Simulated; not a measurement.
# Zr2Ge2Te8, PBE: a self-consistent calculation at fixed positions

Program: an electronic-structure code (development build), plane waves with its own PAW datasets. The cell is strained, with displaced atoms. It was generated, and needn't be a real material.

## Input

Lengths are in Å, energies in eV and positions fractional. Keys for the starting density, mixing and convergence are left out.

```yaml
crystal:
  lattice:
    - [4.007901, 0.006661, 0.002671]
    - [1.990619, -8.014535, -0.003886]
    - [-0.00738, -0.007208, -11.058867]
  atoms:
    - { symbol: Zr, position: [0.368134, 0.295527, 0.227338] }
    - { symbol: Zr, position: [0.685382, 0.685635, 0.735823] }
    - { symbol: Ge, position: [0.210723, 0.54446, 0.040963] }
    - { symbol: Ge, position: [0.776089, 0.457433, 0.536003] }
    - { symbol: Te, position: [0.990697, 0.045811, 0.240251] }
    - { symbol: Te, position: [0.983574, 0.964343, 0.74302] }
    - { symbol: Te, position: [0.909825, 0.187568, 0.04234] }
    - { symbol: Te, position: [0.121275, 0.781042, 0.525827] }
    - { symbol: Te, position: [0.724023, 0.55901, 0.305704] }
    - { symbol: Te, position: [0.255651, 0.451306, 0.810066] }
    - { symbol: Te, position: [0.404421, 0.239721, 0.492347] }
    - { symbol: Te, position: [0.613049, 0.765193, 0.000969] }
kpoints:
  mp_grid: { grid: [5, 3, 2], shift: [0.0, 0.0, 0.5] }
magnetization:
  spin_polarized: false
scf:
  occupations: { method: fermi_dirac }
  lower_state_search: "off"
hamiltonian:
  pseudopotentials: { kind: paw }
  xc: pbe
basis:
  ecutwfc: 420
```

## Result

- Free energy: -72802.4106 eV per cell, -6066.8675 eV per atom (its zero depends on the PAW datasets)
- Energy extrapolated to zero smearing: -72802.3982 eV per cell
- Valence electrons: 180
- k-points at the start of the run: 15
- Spin: not polarised

Electrons near each atom are the smooth valence density's integral over a sphere (radii in Å: Zr 1.40, Ge 1.40, Te 1.40). The spheres may overlap, only waves up to 11 Å⁻¹ are summed, and the values aren't ionic charges.

| Atom | Electrons |
|---|---|
| Zr 1 | 10.04 |
| Zr 2 | 9.98 |
| Ge 3 | 12.83 |
| Ge 4 | 12.85 |
| Te 5 | 14.32 |
| Te 6 | 14.08 |
| Te 7 | 14.27 |
| Te 8 | 14.04 |
| Te 9 | 14.15 |
| Te 10 | 14.24 |
| Te 11 | 14.15 |
| Te 12 | 14.13 |

Long-wave Fourier components of the smooth valence density, as its integral over the cell times exp(-iG·r), in electrons:

| h k l | d, Å | Re | Im |
|---|---|---|---|
| 0 0 1 | 11.059 | 0.80 | -2.83 |
| 0 1 0 | 8.018 | -21.0 | 0.51 |
| 0 1 1 | 6.495 | -18.9 | 1.05 |
| 0 1 -1 | 6.487 | 24.3 | 4.39 |
| 0 0 2 | 5.529 | 7.57 | -10.6 |
| 0 1 2 | 4.555 | -13.9 | -7.62 |
| 0 1 -2 | 4.549 | -10.3 | 11.3 |
| 0 2 0 | 4.009 | 3.42 | -7.11 |
| 1 0 0 | 3.891 | 16.3 | 2.50 |
| 1 1 0 | 3.885 | 11.8 | 3.08 |
| 0 2 1 | 3.771 | -17.4 | -10.3 |
| 0 2 -1 | 3.767 | 22.7 | -16.9 |
| 0 0 3 | 3.686 | -4.70 | -4.89 |
| 1 0 -1 | 3.673 | -2.66 | -5.36 |

This state isn't known to be the ground state.
